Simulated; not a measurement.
# CdAs, r2SCAN: a self-consistent calculation at fixed positions

Program: an electronic-structure code (development build), plane waves with its own PAW datasets. The cell is a known structure type with other elements put in, at an estimated volume. It was generated, and needn't be a real material.

## Input

Lengths are in Å, energies in eV and positions fractional. Keys for the starting density, mixing and convergence are left out.

```yaml
crystal:
  lattice:
    - [0.0, 2.910859, 2.910859]
    - [2.910859, 0.0, 2.910859]
    - [2.910859, 2.910859, 0.0]
  atoms:
    - { symbol: Cd, position: [0.5, 0.5, 0.5] }
    - { symbol: As, position: [0.0, 0.0, 0.0] }
kpoints:
  mp_grid: { grid: [5, 5, 5], shift: [0.0, 0.0, 0.0] }
magnetization:
  spin_polarized: false
scf:
  occupations: { method: fermi_dirac }
  lower_state_search: "off"
hamiltonian:
  pseudopotentials: { kind: paw }
  xc: r2scan
basis:
  ecutwfc: 500
```

## Result

- Free energy: -13132.5810 eV per cell, -6566.2905 eV per atom (its zero depends on the PAW datasets)
- Energy extrapolated to zero smearing: -13132.5634 eV per cell
- Valence electrons: 35
- k-points at the start of the run: 10
- Spin: not polarised

Electrons near each atom are the smooth valence density's integral over a sphere (radii in Å: Cd 1.40, As 1.40). The spheres may overlap, only waves up to 11 Å⁻¹ are summed, and the values aren't ionic charges.

| Atom | Electrons |
|---|---|
| Cd 1 | 18.58 |
| As 2 | 13.83 |

Long-wave Fourier components of the smooth valence density, as its integral over the cell times exp(-iG·r), in electrons:

| h k l | d, Å | Re | Im |
|---|---|---|---|
| 0 0 1 | 3.361 | -3.64 | 0.00 |
| 0 1 0 | 3.361 | -3.64 | 0.00 |
| 1 0 0 | 3.361 | -3.64 | 0.00 |
| 1 1 1 | 3.361 | -3.64 | 0.00 |
| 0 1 1 | 2.911 | 23.0 | 0.00 |
| 1 0 1 | 2.911 | 23.0 | 0.00 |
| 1 1 0 | 2.911 | 23.0 | 0.00 |
| 1 2 1 | 2.058 | 16.9 | 0.00 |
| 2 1 1 | 2.058 | 16.9 | 0.00 |
| 0 1 -1 | 2.058 | 16.9 | 0.00 |
| 1 0 -1 | 2.058 | 16.9 | 0.00 |
| 1 1 2 | 2.058 | 16.9 | 0.00 |
| 1 -1 0 | 2.058 | 16.9 | 0.00 |
| 1 1 -1 | 1.755 | -1.58 | 0.00 |

This state isn't known to be the ground state.
